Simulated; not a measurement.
# Al2Th, PBE: a self-consistent calculation at fixed positions

Program: an electronic-structure code (development build), plane waves with its own PAW datasets. The cell is strained, with displaced atoms. It was generated, and needn't be a real material.

## Input

Lengths are in Å, energies in eV and positions fractional. Keys for the starting density, mixing and convergence are left out.

```yaml
crystal:
  lattice:
    - [4.39237, 0.09187, 0.040174]
    - [-2.116623, 3.786073, -0.08006]
    - [0.038105, -0.065684, 4.265919]
  atoms:
    - { symbol: Al, position: [0.31259, 0.648997, 0.427319] }
    - { symbol: Al, position: [0.774767, 0.441391, 0.498831] }
    - { symbol: Th, position: [0.019856, 0.036101, 0.087395] }
kpoints:
  mp_grid: { grid: [5, 5, 4], shift: [0.0, 0.5, 0.5] }
magnetization:
  spin_polarized: false
scf:
  occupations: { method: fermi_dirac }
  lower_state_search: "off"
hamiltonian:
  pseudopotentials: { kind: paw }
  xc: pbe
basis:
  ecutwfc: 420
```

## Result

- Free energy: -14307.8352 eV per cell, -4769.2784 eV per atom (its zero depends on the PAW datasets)
- Energy extrapolated to zero smearing: -14307.8194 eV per cell
- Valence electrons: 18
- k-points at the start of the run: 50
- Spin: not polarised

Electrons near each atom are the smooth valence density's integral over a sphere (radii in Å: Al 1.40, Th 1.40). The spheres may overlap, only waves up to 11 Å⁻¹ are summed, and the values aren't ionic charges.

| Atom | Electrons |
|---|---|
| Al 1 | 2.50 |
| Al 2 | 2.41 |
| Th 3 | 8.58 |

Long-wave Fourier components of the smooth valence density, as the integral over the cell of the density times exp(-iG·r), in electrons:

| h k l | d, Å | Re | Im |
|---|---|---|---|
| 0 0 1 | 4.264 | 2.93 | -4.18 |
| 1 0 0 | 3.879 | 5.60 | -0.66 |
| 0 1 0 | 3.828 | 3.76 | -0.77 |
| 1 -1 0 | 3.740 | 4.37 | 0.57 |
| 0 1 -1 | 2.894 | 3.76 | 0.77 |
| 1 0 1 | 2.870 | 2.45 | -2.13 |
| 1 0 -1 | 2.868 | 3.23 | 1.30 |
| 1 -1 1 | 2.857 | 3.57 | -1.29 |
| 0 1 1 | 2.805 | 2.94 | -2.21 |
| 1 -1 -1 | 2.769 | 2.64 | 1.80 |
| 1 1 0 | 2.248 | 1.47 | -0.52 |
| 2 -1 0 | 2.195 | 1.39 | 0.01 |
| 1 -2 0 | 2.167 | 1.20 | 0.39 |
| 0 0 2 | 2.132 | 0.49 | -1.24 |

This state isn't known to be the ground state.
